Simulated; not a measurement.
# Zn2Na2Gd2, r2SCAN: a self-consistent calculation at fixed positions

Program: an electronic-structure code (development build), plane waves with its own PAW datasets. The cell is a known structure type with other elements put in, at an estimated volume. It was generated, and needn't be a real material.

## Input

Lengths are in Å, energies in eV and positions fractional. Keys for the starting density, mixing and convergence are left out.

```yaml
crystal:
  lattice:
    - [4.528083, 0.0, 0.0]
    - [0.0, 4.528083, 0.0]
    - [0.0, 0.0, 7.638591]
  atoms:
    - { symbol: Zn, position: [0.75, 0.25, 0.5] }
    - { symbol: Zn, position: [0.25, 0.75, 0.5] }
    - { symbol: Na, position: [0.25, 0.25, 0.153] }
    - { symbol: Na, position: [0.75, 0.75, 0.847] }
    - { symbol: Gd, position: [0.25, 0.25, 0.721] }
    - { symbol: Gd, position: [0.75, 0.75, 0.279] }
kpoints:
  mp_grid: { grid: [4, 4, 3], shift: [0.5, 0.5, 0.0] }
magnetization:
  spin_polarized: false
scf:
  occupations: { method: fermi_dirac }
  lower_state_search: standard
hamiltonian:
  pseudopotentials: { kind: paw }
  xc: r2scan
basis:
  ecutwfc: 500
```

## Result

- Free energy: -28303.9741 eV per cell, -4717.3290 eV per atom (its zero depends on the PAW datasets)
- Energy extrapolated to zero smearing: -28303.8412 eV per cell
- Valence electrons: 78
- k-points at the start of the run: 24 (the crystal's symmetry wasn't imposed)
- Spin: not polarised

Electrons near each atom are the smooth valence density's integral over a sphere (radii in Å: Zn 1.40, Na 1.40, Gd 1.40). The spheres may overlap, only waves up to 11 Å⁻¹ are summed, and the values aren't ionic charges.

| Atom | Electrons |
|---|---|
| Zn 1 | 11.35 |
| Zn 2 | 11.35 |
| Na 3 | 8.29 |
| Na 4 | 8.29 |
| Gd 5 | 15.89 |
| Gd 6 | 15.89 |

Long-wave Fourier components of the smooth valence density, as its integral over the cell times exp(-iG·r), in electrons:

| h k l | d, Å | Re | Im |
|---|---|---|---|
| 0 0 1 | 7.639 | -18.9 | 0.00 |
| 0 1 1 | 3.895 | 12.9 | 0.00 |
| 0 1 -1 | 3.895 | -12.9 | 0.00 |
| 1 0 1 | 3.895 | 12.9 | 0.00 |
| 1 0 -1 | 3.895 | -12.9 | 0.00 |
| 0 0 2 | 3.819 | -9.25 | 0.00 |
| 1 1 0 | 3.202 | -18.2 | -0.02 |
| 1 -1 0 | 3.202 | 18.2 | 0.00 |
| 1 1 1 | 2.953 | -20.3 | 0.00 |
| 1 1 -1 | 2.953 | -20.3 | 0.00 |
| 1 -1 1 | 2.953 | 20.3 | 0.00 |
| 1 -1 -1 | 2.953 | 20.3 | 0.00 |
| 0 1 2 | 2.920 | -19.6 | -0.01 |
| 0 1 -2 | 2.920 | 19.6 | 0.01 |

This state isn't known to be the ground state.
